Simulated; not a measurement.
# La2Au2Ge2, LDA: a self-consistent calculation at fixed positions

Program: an electronic-structure code (development build), plane waves with its own PAW datasets. The cell matches entry 1510164 of the Crystallography Open Database, at 0.996 times its volume per atom.

## Input

Lengths are in Å, energies in eV and positions fractional. Keys for the starting density, mixing and convergence are left out.

```yaml
crystal:
  lattice:
    - [4.455911, 0.0, 0.0]
    - [-2.227956, 3.858937, 0.0]
    - [0.0, 0.0, 8.149364]
  atoms:
    - { symbol: La, position: [0.0, 0.0, 0.0096] }
    - { symbol: La, position: [0.0, 0.0, 0.5096] }
    - { symbol: Au, position: [0.3333, 0.6667, 0.25] }
    - { symbol: Au, position: [0.6666, 0.3333, 0.75] }
    - { symbol: Ge, position: [0.3333, 0.6667, 0.7773] }
    - { symbol: Ge, position: [0.6666, 0.3333, 0.2773] }
kpoints:
  mp_grid: { grid: [5, 5, 3], shift: [0.0, 0.0, 0.5] }
magnetization:
  spin_polarized: false
scf:
  occupations: { method: fermi_dirac, width: 0.0238 }
  lower_state_search: "off"
hamiltonian:
  pseudopotentials: { kind: paw }
  xc: lda
basis:
  ecutwfc: 420
```

## Result

- Free energy: -46319.0007 eV per cell, -7719.8334 eV per atom (its zero depends on the PAW datasets)
- Energy extrapolated to zero smearing: -46318.9976 eV per cell
- Valence electrons: 88
- k-points at the start of the run: 24
- Spin: not polarised

Electrons near each atom are the smooth valence density's integral over a sphere (radii in Å: La 1.40, Au 1.40, Ge 1.40). The spheres may overlap, only waves up to 11 Å⁻¹ are summed, and the values aren't ionic charges.

| Atom | Electrons |
|---|---|
| La 1 | 8.20 |
| La 2 | 8.20 |
| Au 3 | 18.01 |
| Au 4 | 18.01 |
| Ge 5 | 13.14 |
| Ge 6 | 13.14 |

Long-wave Fourier components of the smooth valence density, as its integral over the cell times exp(-iG·r), in electrons:

| h k l | d, Å | Re | Im |
|---|---|---|---|
| 0 0 2 | 4.075 | -38.0 | 6.14 |
| 0 1 0 | 3.859 | -13.7 | 0.00 |
| 1 0 0 | 3.859 | -13.7 | -0.01 |
| 1 -1 0 | 3.859 | -13.7 | -0.01 |
| 0 1 1 | 3.488 | 4.85 | 3.18 |
| 0 1 -1 | 3.488 | -4.85 | 3.18 |
| 1 0 1 | 3.488 | -4.84 | -3.18 |
| 1 0 -1 | 3.488 | 4.85 | -3.17 |
| 1 -1 1 | 3.488 | 4.84 | 3.18 |
| 1 -1 -1 | 3.488 | -4.85 | 3.17 |
| 0 1 2 | 2.802 | 26.7 | -3.99 |
| 0 1 -2 | 2.802 | 26.7 | 3.99 |
| 1 0 2 | 2.802 | 26.7 | -3.99 |
| 1 0 -2 | 2.802 | 26.7 | 4.00 |

This state isn't known to be the ground state.
